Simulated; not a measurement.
# SbI7Pd4, a composed functional: a self-consistent calculation at fixed positions

Program: an electronic-structure code (development build), plane waves with its own PAW datasets. The cell is a crystal's, with a point defect. It was generated, and needn't be a real material.

## Input

Lengths are in Å, energies in eV and positions fractional. Keys for the starting density, mixing and convergence are left out.

```yaml
crystal:
  lattice:
    - [6.517006, -0.000337, 0.006253]
    - [-0.000434, 8.373377, 0.002588]
    - [-1.556055, 0.002091, 6.496219]
  atoms:
    - { symbol: Sb, position: [0.03819, 0.074842, 0.276962] }
    - { symbol: I, position: [0.97813, 0.626551, 0.238897] }
    - { symbol: I, position: [0.99655, 0.943959, 0.703347] }
    - { symbol: I, position: [0.033412, 0.429922, 0.769032] }
    - { symbol: I, position: [0.534401, 0.338683, 0.210354] }
    - { symbol: I, position: [0.40251, 0.812008, 0.193101] }
    - { symbol: I, position: [0.444087, 0.664701, 0.736597] }
    - { symbol: I, position: [0.569214, 0.161192, 0.73095] }
    - { symbol: Pd, position: [0.224548, 0.61732, 0.022997] }
    - { symbol: Pd, position: [0.757111, 0.150398, 0.499737] }
    - { symbol: Pd, position: [0.731816, 0.373748, 0.979986] }
    - { symbol: Pd, position: [0.26264, 0.864207, 0.474399] }
kpoints:
  mp_grid: { grid: [3, 2, 3], shift: [0.0, 0.0, 0.0] }
magnetization:
  spin_polarized: false
scf:
  occupations: { method: fermi_dirac }
  lower_state_search: "off"
hamiltonian:
  pseudopotentials: { kind: paw }
  xc: { exchange: r2scan, correlation: pbesol }
basis:
  ecutwfc: 500
```

## Result

- Free energy: -87244.2823 eV per cell, -7270.3569 eV per atom (its zero depends on the PAW datasets)
- Energy extrapolated to zero smearing: -87244.2075 eV per cell
- Valence electrons: 206
- k-points at the start of the run: 10
- Spin: not polarised

Electrons near each atom are the smooth valence density's integral over a sphere (radii in Å: Sb 1.40, I 1.40, Pd 1.40). The spheres may overlap, only waves up to 11 Å⁻¹ are summed, and the values aren't ionic charges.

| Atom | Electrons |
|---|---|
| Sb 1 | 13.01 |
| I 2 | 15.21 |
| I 3 | 15.17 |
| I 4 | 15.24 |
| I 5 | 15.36 |
| I 6 | 15.65 |
| I 7 | 15.21 |
| I 8 | 15.48 |
| Pd 9 | 18.04 |
| Pd 10 | 17.81 |
| Pd 11 | 17.61 |
| Pd 12 | 17.79 |

Long-wave Fourier components of the smooth valence density, as its integral over the cell times exp(-iG·r), in electrons:

| h k l | d, Å | Re | Im |
|---|---|---|---|
| 0 1 0 | 8.373 | -3.64 | 3.41 |
| 0 0 1 | 6.498 | 2.09 | -0.22 |
| 1 0 0 | 6.339 | 2.71 | -7.85 |
| 1 0 -1 | 5.178 | 3.55 | -1.74 |
| 0 1 1 | 5.135 | -37.8 | 1.97 |
| 0 1 -1 | 5.132 | -59.6 | 1.72 |
| 1 1 0 | 5.054 | 62.8 | 4.71 |
| 1 -1 0 | 5.054 | -56.2 | -5.99 |
| 1 -1 -1 | 4.404 | 15.1 | -1.01 |
| 1 1 -1 | 4.403 | -0.47 | 6.08 |
| 0 2 0 | 4.187 | -7.51 | -5.20 |
| 1 0 1 | 4.088 | -15.8 | -2.56 |
| 1 1 1 | 3.674 | -13.5 | -1.12 |
| 1 -1 1 | 3.673 | -24.8 | -3.66 |

This state isn't known to be the ground state.
